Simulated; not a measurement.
# PtCdHg, PBE with spin-orbit coupling: a self-consistent calculation at fixed positions

Program: an electronic-structure code (development build), plane waves with its own PAW datasets. The cell is a known structure type with other elements put in, then strained and with its atoms displaced. It was generated, and needn't be a real material.

## Input

Lengths are in Å, energies in eV and positions fractional. Keys for the starting density, mixing and convergence are left out.

```yaml
crystal:
  lattice:
    - [0.012189, 3.188584, 3.254545]
    - [3.290519, -0.053363, 3.320096]
    - [3.366364, 3.329981, -0.129209]
  atoms:
    - { symbol: Pt, position: [0.276831, 0.242962, 0.245574] }
    - { symbol: Cd, position: [0.988228, 0.007512, 0.988635] }
    - { symbol: Hg, position: [0.494035, 0.485235, 0.506373] }
kpoints:
  mp_grid: { grid: [5, 5, 5], shift: [0.0, 0.0, 0.0] }
magnetization:
  noncollinear: true
  spin_orbit: true
scf:
  occupations: { method: fermi_dirac }
hamiltonian:
  pseudopotentials: { kind: paw_fr }
  xc: pbe
basis:
  ecutwfc: 420
```

## Result

- Free energy: -34668.9892 eV per cell, -11556.3297 eV per atom (its zero depends on the PAW datasets)
- Energy extrapolated to zero smearing: -34668.9707 eV per cell
- Valence electrons: 58
- k-points at the start of the run: 63
- Spin: spinor wavefunctions, with every site's spin moment under 0.01 μB

Electrons near each atom are the smooth valence density's integral over a sphere (radii in Å: Pt 1.40, Cd 1.40, Hg 1.40). The spheres may overlap, only waves up to 11 Å⁻¹ are summed, and the values aren't ionic charges.

| Atom | Electrons |
|---|---|
| Pt 1 | 16.85 |
| Cd 2 | 18.67 |
| Hg 3 | 18.54 |

Long-wave Fourier components of the smooth valence density, as its integral over the cell times exp(-iG·r), in electrons:

| h k l | d, Å | Re | Im |
|---|---|---|---|
| 0 0 1 | 3.966 | 0.95 | -11.6 |
| 0 1 0 | 3.848 | 1.27 | -15.2 |
| 1 1 1 | 3.767 | 1.92 | 13.0 |
| 1 0 0 | 3.747 | -1.55 | -12.1 |
| 1 1 0 | 3.347 | 16.0 | 3.64 |
| 0 1 1 | 3.321 | 15.9 | 0.19 |
| 1 0 1 | 3.281 | 15.8 | 3.68 |
| 0 1 -1 | 2.414 | 29.7 | 0.13 |
| 1 0 -1 | 2.379 | 29.2 | -0.83 |
| 1 1 2 | 2.365 | 29.0 | 1.80 |
| 1 2 1 | 2.337 | 28.6 | 1.89 |
| 1 -1 0 | 2.304 | 28.0 | -0.90 |
| 2 1 1 | 2.278 | 27.4 | 0.97 |
| 1 1 -1 | 2.062 | 0.55 | -8.43 |

This state isn't known to be the ground state.
